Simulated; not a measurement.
# Ag8Se4, r2SCAN: a self-consistent calculation at fixed positions

Program: an electronic-structure code (development build), plane waves with its own PAW datasets. The cell matches entry 1509714 of the Crystallography Open Database, at 1.047 times its volume per atom.

## Input

Lengths are in Å, energies in eV and positions fractional. Keys for the starting density, mixing and convergence are left out.

```yaml
crystal:
  lattice:
    - [7.159562, 0.0, 0.0]
    - [0.0, 7.971994, 0.0]
    - [0.0, 0.0, 4.397291]
  atoms:
    - { symbol: Ag, position: [0.393, 0.0, 0.0] }
    - { symbol: Ag, position: [0.607, 0.0, 0.5] }
    - { symbol: Ag, position: [0.378, 0.5, 0.0] }
    - { symbol: Ag, position: [0.622, 0.5, 0.5] }
    - { symbol: Ag, position: [0.121, 0.225, 0.022] }
    - { symbol: Ag, position: [0.879, 0.775, 0.522] }
    - { symbol: Ag, position: [0.121, 0.775, 0.978] }
    - { symbol: Ag, position: [0.879, 0.225, 0.478] }
    - { symbol: Se, position: [0.298, 0.275, 0.522] }
    - { symbol: Se, position: [0.702, 0.725, 0.022] }
    - { symbol: Se, position: [0.298, 0.725, 0.478] }
    - { symbol: Se, position: [0.702, 0.275, 0.978] }
kpoints:
  mp_grid: { grid: [3, 3, 4], shift: [0.5, 0.0, 0.0] }
magnetization:
  spin_polarized: false
scf:
  occupations: { method: gaussian, width: 0.0212 }
  lower_state_search: "off"
hamiltonian:
  pseudopotentials: { kind: paw }
  xc: r2scan
basis:
  ecutwfc: 500
```

## Result

- Free energy: -82743.0600 eV per cell, -6895.2550 eV per atom (its zero depends on the PAW datasets)
- Energy extrapolated to zero smearing: -82743.0600 eV per cell
- Valence electrons: 216
- k-points at the start of the run: 12
- Spin: not polarised

Electrons near each atom are the smooth valence density's integral over a sphere (radii in Å: Ag 1.40, Se 1.40). The spheres may overlap, only waves up to 11 Å⁻¹ are summed, and the values aren't ionic charges.

| Atom | Electrons |
|---|---|
| Ag 1 | 18.06 |
| Ag 2 | 18.06 |
| Ag 3 | 18.02 |
| Ag 4 | 18.02 |
| Ag 5 | 18.16 |
| Ag 6 | 18.16 |
| Ag 7 | 18.16 |
| Ag 8 | 18.16 |
| Se 9 | 15.03 |
| Se 10 | 15.03 |
| Se 11 | 15.03 |
| Se 12 | 15.03 |

Long-wave Fourier components of the smooth valence density, as the integral over the cell of the density times exp(-iG·r), in electrons:

| h k l | d, Å | Re | Im |
|---|---|---|---|
| 0 1 0 | 7.972 | 1.74 | 0.00 |
| 1 0 0 | 7.160 | -19.5 | 0.00 |
| 1 1 0 | 5.327 | 7.96 | 0.00 |
| 1 -1 0 | 5.327 | 7.96 | 0.00 |
| 0 2 0 | 3.986 | -45.2 | 0.00 |
| 0 1 1 | 3.850 | -1.18 | 0.00 |
| 0 1 -1 | 3.850 | 1.18 | 0.00 |
| 1 0 1 | 3.747 | 0.00 | -30.7 |
| 1 0 -1 | 3.747 | 0.00 | -30.7 |
| 2 0 0 | 3.580 | -29.6 | 0.00 |
| 1 2 0 | 3.483 | -66.6 | 0.00 |
| 1 -2 0 | 3.483 | -66.6 | 0.00 |
| 1 1 1 | 3.391 | -7.29 | -10.8 |
| 1 1 -1 | 3.391 | 7.29 | -10.8 |

This state isn't known to be the ground state.
